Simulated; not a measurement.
# Os4B8, a composed functional: a self-consistent calculation at fixed positions

Program: an electronic-structure code (development build), plane waves with its own PAW datasets. The cell is strained, with displaced atoms. It was generated, and needn't be a real material.

## Input

Lengths are in Å, energies in eV and positions fractional. Keys for the starting density, mixing and convergence are left out.

```yaml
crystal:
  lattice:
    - [4.755529, 0.052542, 0.142139]
    - [0.064432, 5.82956, 0.041231]
    - [0.124296, 0.029402, 4.049511]
  atoms:
    - { symbol: Os, position: [0.257795, 0.11325, 0.133492] }
    - { symbol: Os, position: [0.251503, 0.658677, 0.115273] }
    - { symbol: Os, position: [0.753818, 0.356674, 0.824065] }
    - { symbol: Os, position: [0.796806, 0.884783, 0.829214] }
    - { symbol: B, position: [0.088357, 0.155292, 0.650952] }
    - { symbol: B, position: [0.061338, 0.592821, 0.655368] }
    - { symbol: B, position: [0.464746, 0.141571, 0.628517] }
    - { symbol: B, position: [0.434245, 0.613382, 0.659315] }
    - { symbol: B, position: [0.531331, 0.353945, 0.400185] }
    - { symbol: B, position: [0.587541, 0.87346, 0.37755] }
    - { symbol: B, position: [0.96593, 0.377691, 0.405898] }
    - { symbol: B, position: [0.937745, 0.89676, 0.34396] }
kpoints:
  mp_grid: { grid: [4, 3, 5], shift: [0.0, 0.0, 0.0] }
magnetization:
  spin_polarized: false
scf:
  occupations: { method: fermi_dirac }
  lower_state_search: "off"
hamiltonian:
  pseudopotentials: { kind: paw }
  xc: { exchange: b88, correlation: lyp }
basis:
  ecutwfc: 420
```

## Result

- Free energy: -46885.2400 eV per cell, -3907.1033 eV per atom (its zero depends on the PAW datasets)
- Energy extrapolated to zero smearing: -46885.1685 eV per cell
- Valence electrons: 88
- k-points at the start of the run: 31
- Spin: not polarised

Electrons near each atom are the smooth valence density's integral over a sphere (radii in Å: Os 1.40, B 1.15). The spheres may overlap, only waves up to 11 Å⁻¹ are summed, and the values aren't ionic charges.

| Atom | Electrons |
|---|---|
| Os 1 | 15.38 |
| Os 2 | 15.30 |
| Os 3 | 15.67 |
| Os 4 | 15.40 |
| B 5 | 3.62 |
| B 6 | 3.51 |
| B 7 | 3.71 |
| B 8 | 3.36 |
| B 9 | 3.43 |
| B 10 | 3.30 |
| B 11 | 3.57 |
| B 12 | 3.57 |

Long-wave Fourier components of the smooth valence density, as the integral over the cell of the density times exp(-iG·r), in electrons:

| h k l | d, Å | Re | Im |
|---|---|---|---|
| 0 1 0 | 5.828 | 4.14 | -0.47 |
| 1 0 0 | 4.748 | 3.15 | -1.00 |
| 0 0 1 | 4.044 | 16.6 | 5.31 |
| 1 1 0 | 3.720 | 4.43 | 1.98 |
| 1 -1 0 | 3.643 | -1.36 | -2.42 |
| 0 1 1 | 3.343 | 4.74 | 0.49 |
| 0 1 -1 | 3.302 | -0.35 | 5.13 |
| 1 0 1 | 3.175 | -25.5 | -2.28 |
| 1 0 -1 | 2.991 | 26.7 | -7.46 |
| 0 2 0 | 2.914 | -3.33 | 0.69 |
| 1 1 1 | 2.817 | 0.48 | 2.44 |
| 1 -1 1 | 2.759 | -2.53 | -0.91 |
| 1 1 -1 | 2.665 | 6.03 | -2.00 |
| 1 -1 -1 | 2.657 | -0.03 | -1.68 |

This state isn't known to be the ground state.
